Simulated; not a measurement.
# BrNC7H4, r2SCAN: a self-consistent calculation at fixed positions

Program: an electronic-structure code (development build), plane waves with its own PAW datasets. The cell is a slab in vacuum. It was generated, and needn't be a real material.

## Input

Lengths are in Å, energies in eV and positions fractional. Keys for the starting density, mixing and convergence are left out.

```yaml
crystal:
  lattice:
    - [6.184936, 0.0, 0.0]
    - [2.1e-05, 3.99541, 0.0]
    - [0.0, 0.0, 22.86252211]
  atoms:
    - { symbol: Br, position: [0.166069, 0.618208, 0.49681437] }
    - { symbol: "N", position: [0.525622, 0.850523, 0.58312802] }
    - { symbol: C, position: [0.679962, 0.066511, 0.37749404] }
    - { symbol: C, position: [0.994033, 0.228558, 0.6282125] }
    - { symbol: C, position: [0.612982, 0.158892, 0.43312306] }
    - { symbol: H, position: [0.027009, 0.131969, 0.59036616] }
    - { symbol: H, position: [0.496749, 0.081195, 0.44747115] }
    - { symbol: C, position: [0.016318, 0.306882, 0.39028176] }
    - { symbol: C, position: [0.768705, 0.33443, 0.4687098] }
    - { symbol: H, position: [0.172506, 0.354741, 0.3717875] }
    - { symbol: H, position: [0.721202, 0.408212, 0.50924302] }
    - { symbol: C, position: [0.96282, 0.402038, 0.44602665] }
    - { symbol: C, position: [0.630319, 0.997941, 0.61085462] }
kpoints:
  mp_grid: { grid: [3, 5, 1], shift: [0.0, 0.0, 0.0] }
magnetization:
  spin_polarized: false
scf:
  occupations: { method: fermi_dirac }
  lower_state_search: "off"
hamiltonian:
  pseudopotentials: { kind: paw }
  xc: r2scan
efield:
  axis: 3
  dipole_correction: true
basis:
  ecutwfc: 500
```

## Result

- Free energy: -4983.5979 eV per cell, -383.3537 eV per atom (its zero depends on the PAW datasets)
- Energy extrapolated to zero smearing: -4983.5510 eV per cell
- Valence electrons: 44
- k-points at the start of the run: 8
- Spin: not polarised

Electrons near each atom are the smooth valence density's integral over a sphere (radii in Å: Br 1.40, N 1.02, C 1.06, H 0.66). The spheres may overlap, only waves up to 11 Å⁻¹ are summed, and the values aren't ionic charges.

| Atom | Electrons |
|---|---|
| Br 1 | 6.19 |
| N 2 | 5.48 |
| C 3 | 3.60 |
| C 4 | 3.32 |
| C 5 | 4.93 |
| H 6 | 1.06 |
| H 7 | 1.24 |
| C 8 | 4.10 |
| C 9 | 4.71 |
| H 10 | 0.88 |
| H 11 | 0.97 |
| C 12 | 4.71 |
| C 13 | 4.75 |

Long-wave Fourier components of the smooth valence density, as its integral over the cell times exp(-iG·r), in electrons:

| h k l | d, Å | Re | Im |
|---|---|---|---|
| 0 0 1 | 22.863 | -37.5 | -1.68 |
| 0 0 2 | 11.431 | 21.4 | 3.33 |
| 0 0 3 | 7.621 | -3.92 | -4.85 |
| 1 0 0 | 6.185 | 2.49 | 7.90 |
| 1 0 1 | 5.970 | -0.83 | -8.44 |
| 1 0 -1 | 5.970 | -3.21 | -3.91 |
| 0 0 4 | 5.716 | -7.36 | 6.05 |
| 1 0 2 | 5.440 | -0.99 | 6.27 |
| 1 0 -2 | 5.440 | 3.22 | -2.32 |
| 1 0 3 | 4.802 | 1.84 | -3.02 |
| 1 0 -3 | 4.802 | -3.50 | 8.06 |
| 0 0 5 | 4.572 | 9.65 | -6.79 |
| 1 0 4 | 4.198 | -1.20 | 0.02 |
| 1 0 -4 | 4.198 | 4.84 | -10.6 |

This state isn't known to be the ground state.
